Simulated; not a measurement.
# ZrGaLu2, r2SCAN: a self-consistent calculation at fixed positions

Program: an electronic-structure code (development build), plane waves with its own PAW datasets. The cell is a known structure type with other elements put in, then strained and with its atoms displaced. It was generated, and needn't be a real material.

## Input

Lengths are in Å, energies in eV and positions fractional. Keys for the starting density, mixing and convergence are left out.

```yaml
crystal:
  lattice:
    - [-0.006463, 3.51233, 3.528615]
    - [3.504439, -0.005926, 3.528078]
    - [3.493755, 3.501108, 0.004759]
  atoms:
    - { symbol: Zr, position: [0.444353, 0.51148, 0.491068] }
    - { symbol: Ga, position: [0.925564, 0.012081, 0.109408] }
    - { symbol: Lu, position: [0.199319, 0.228005, 0.301961] }
    - { symbol: Lu, position: [0.719395, 0.844655, 0.694979] }
kpoints:
  mp_grid: { grid: [5, 5, 5], shift: [0.5, 0.0, 0.0] }
magnetization:
  spin_polarized: false
scf:
  occupations: { method: fermi_dirac }
  lower_state_search: "off"
hamiltonian:
  pseudopotentials: { kind: paw }
  xc: r2scan
basis:
  ecutwfc: 500
```

## Result

- Free energy: -37471.1499 eV per cell, -9367.7875 eV per atom (its zero depends on the PAW datasets)
- Energy extrapolated to zero smearing: -37471.0691 eV per cell
- Valence electrons: 75
- k-points at the start of the run: 63
- Spin: not polarised

Electrons near each atom are the smooth valence density's integral over a sphere (radii in Å: Zr 1.40, Ga 1.40, Lu 1.40). The spheres may overlap, only waves up to 11 Å⁻¹ are summed, and the values aren't ionic charges.

| Atom | Electrons |
|---|---|
| Zr 1 | 10.26 |
| Ga 2 | 12.25 |
| Lu 3 | 23.09 |
| Lu 4 | 23.24 |

Long-wave Fourier components of the smooth valence density, as its integral over the cell times exp(-iG·r), in electrons:

| h k l | d, Å | Re | Im |
|---|---|---|---|
| 1 0 0 | 4.063 | 4.38 | 2.69 |
| 0 1 0 | 4.062 | 16.6 | -3.47 |
| 1 1 1 | 4.053 | -1.13 | -5.86 |
| 0 0 1 | 4.046 | -13.0 | -7.24 |
| 1 1 0 | 3.526 | -18.1 | 4.84 |
| 1 0 1 | 3.510 | -18.7 | -8.88 |
| 0 1 1 | 3.502 | -22.4 | 1.11 |
| 2 1 1 | 2.489 | 40.3 | 12.9 |
| 1 2 1 | 2.486 | 38.6 | -6.98 |
| 0 1 -1 | 2.486 | 33.6 | -1.30 |
| 1 -1 0 | 2.485 | 36.7 | 19.5 |
| 1 0 -1 | 2.483 | 34.7 | 15.5 |
| 1 1 2 | 2.473 | 38.0 | -3.55 |
| 2 1 0 | 2.125 | -10.3 | -0.14 |

This state isn't known to be the ground state.
